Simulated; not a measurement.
# B2Re6, PBE: a self-consistent calculation at fixed positions

Program: an electronic-structure code (development build), plane waves with its own PAW datasets. The cell is disordered. It was generated, and needn't be a real material.

## Input

Lengths are in Å, energies in eV and positions fractional. Keys for the starting density, mixing and convergence are left out.

```yaml
crystal:
  lattice:
    - [4.183642, 0.134001, -0.288151]
    - [0.158617, 4.520598, 1.236689]
    - [-0.575779, 0.03748, 5.347617]
  atoms:
    - { symbol: B, position: [0.639604, 0.435373, 0.710184] }
    - { symbol: B, position: [0.743018, 0.071166, 0.595417] }
    - { symbol: Re, position: [0.320959, 0.842655, 0.618738] }
    - { symbol: Re, position: [0.460497, 0.441267, 0.313954] }
    - { symbol: Re, position: [0.977335, 0.189876, 0.169223] }
    - { symbol: Re, position: [0.121568, 0.341123, 0.661935] }
    - { symbol: Re, position: [0.462605, 0.967318, 0.049773] }
    - { symbol: Re, position: [0.950846, 0.7331, 0.943335] }
kpoints:
  mp_grid: { grid: [5, 4, 4], shift: [0.0, 0.5, 0.0] }
magnetization:
  spin_polarized: false
scf:
  occupations: { method: fermi_dirac }
  lower_state_search: "off"
hamiltonian:
  pseudopotentials: { kind: paw }
  xc: pbe
basis:
  ecutwfc: 420
```

## Result

- Free energy: -65515.3136 eV per cell, -8189.4142 eV per atom (its zero depends on the PAW datasets)
- Energy extrapolated to zero smearing: -65515.2218 eV per cell
- Valence electrons: 96
- k-points at the start of the run: 40
- Spin: not polarised

Electrons near each atom are the smooth valence density's integral over a sphere (radii in Å: B 1.15, Re 1.40). The spheres may overlap, only waves up to 11 Å⁻¹ are summed, and the values aren't ionic charges.

| Atom | Electrons |
|---|---|
| B 1 | 3.38 |
| B 2 | 3.43 |
| Re 3 | 14.40 |
| Re 4 | 14.30 |
| Re 5 | 14.27 |
| Re 6 | 14.51 |
| Re 7 | 14.46 |
| Re 8 | 14.37 |

Long-wave Fourier components of the smooth valence density, as its integral over the cell times exp(-iG·r), in electrons:

| h k l | d, Å | Re | Im |
|---|---|---|---|
| 0 0 1 | 5.087 | 6.19 | 0.85 |
| 0 1 0 | 4.500 | 3.52 | -2.80 |
| 1 0 0 | 4.111 | 1.75 | -14.0 |
| 0 1 1 | 3.961 | -0.02 | 8.05 |
| 1 0 -1 | 3.553 | 1.10 | 2.02 |
| 1 1 0 | 3.195 | -2.07 | -7.13 |
| 0 1 -1 | 2.984 | 19.3 | 5.54 |
| 1 -1 -1 | 2.950 | -6.17 | 2.61 |
| 1 0 1 | 2.931 | 12.1 | 15.6 |
| 1 -1 0 | 2.897 | -3.14 | 5.35 |
| 1 1 1 | 2.764 | -8.79 | -6.80 |
| 1 1 -1 | 2.651 | -9.69 | 12.7 |
| 0 0 2 | 2.544 | -0.69 | -14.7 |
| 0 1 2 | 2.537 | 3.68 | 2.50 |

This state isn't known to be the ground state.
